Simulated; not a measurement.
# Lu2Cd4Sb4, a composed functional: a self-consistent calculation at fixed positions

Program: an electronic-structure code (development build), plane waves with its own PAW datasets. The cell is a crystal's, with a point defect. It was generated, and needn't be a real material.

## Input

Lengths are in Å, energies in eV and positions fractional. Keys for the starting density, mixing and convergence are left out.

```yaml
crystal:
  lattice:
    - [6.684869, 3.807605, 0.008685]
    - [-2.231908, 3.813872, -0.001588]
    - [2.235012, 3.812619, 7.415591]
  atoms:
    - { symbol: Lu, position: [0.994495, 0.038291, 0.006201] }
    - { symbol: Lu, position: [0.517692, 0.489134, 0.00085] }
    - { symbol: Cd, position: [0.346128, 0.738088, 0.610414] }
    - { symbol: Cd, position: [0.888276, 0.121334, 0.63776] }
    - { symbol: Sb, position: [0.092522, 0.768184, 0.422543] }
    - { symbol: Cd, position: [0.647296, 0.306284, 0.351616] }
    - { symbol: Sb, position: [0.028993, 0.398449, 0.26567] }
    - { symbol: Sb, position: [0.594242, 0.960264, 0.227598] }
    - { symbol: Cd, position: [0.466998, 0.099651, 0.744624] }
    - { symbol: Sb, position: [0.975272, 0.62249, 0.722098] }
kpoints:
  mp_grid: { grid: [3, 4, 3], shift: [0.0, 0.0, 0.0] }
magnetization:
  spin_polarized: false
scf:
  occupations: { method: fermi_dirac, width: 0.0767 }
  lower_state_search: "off"
hamiltonian:
  pseudopotentials: { kind: paw }
  xc:
    exchange: { pbe: { weight: 1.0, kappa: 0.975, mu: 0.1526 } }
    correlation: pbe
basis:
  ecutwfc: 420
```

## Result

- Free energy: -87786.1484 eV per cell, -8778.6148 eV per atom (its zero depends on the PAW datasets)
- Energy extrapolated to zero smearing: -87786.1001 eV per cell
- Valence electrons: 190
- k-points at the start of the run: 19
- Spin: not polarised

Electrons near each atom are the smooth valence density's integral over a sphere (radii in Å: Lu 1.40, Cd 1.40, Sb 1.40). The spheres may overlap, only waves up to 11 Å⁻¹ are summed, and the values aren't ionic charges.

| Atom | Electrons |
|---|---|
| Lu 1 | 22.82 |
| Lu 2 | 22.72 |
| Cd 3 | 18.91 |
| Cd 4 | 19.19 |
| Sb 5 | 13.69 |
| Cd 6 | 19.19 |
| Sb 7 | 13.37 |
| Sb 8 | 13.64 |
| Cd 9 | 18.86 |
| Sb 10 | 13.87 |

Long-wave Fourier components of the smooth valence density, as its integral over the cell times exp(-iG·r), in electrons:

| h k l | d, Å | Re | Im |
|---|---|---|---|
| 0 0 1 | 7.412 | -5.44 | 8.77 |
| 1 0 1 | 6.834 | 7.06 | 5.74 |
| 1 0 0 | 6.822 | 0.87 | 10.7 |
| 0 1 0 | 4.235 | 12.7 | -10.8 |
| 0 1 1 | 4.234 | -12.5 | 2.42 |
| 1 0 2 | 4.162 | 0.64 | -14.6 |
| 1 0 -1 | 4.153 | -20.8 | 5.48 |
| 1 -1 0 | 3.851 | -17.0 | 0.17 |
| 2 0 1 | 3.846 | -23.3 | 1.11 |
| 1 1 1 | 3.812 | 4.23 | -7.22 |
| 0 0 2 | 3.706 | -5.34 | -14.0 |
| 1 -1 1 | 3.420 | 55.3 | 1.52 |
| 2 0 2 | 3.417 | 51.4 | -3.02 |
| 1 -1 -1 | 3.415 | 50.6 | 3.34 |

This state isn't known to be the ground state.
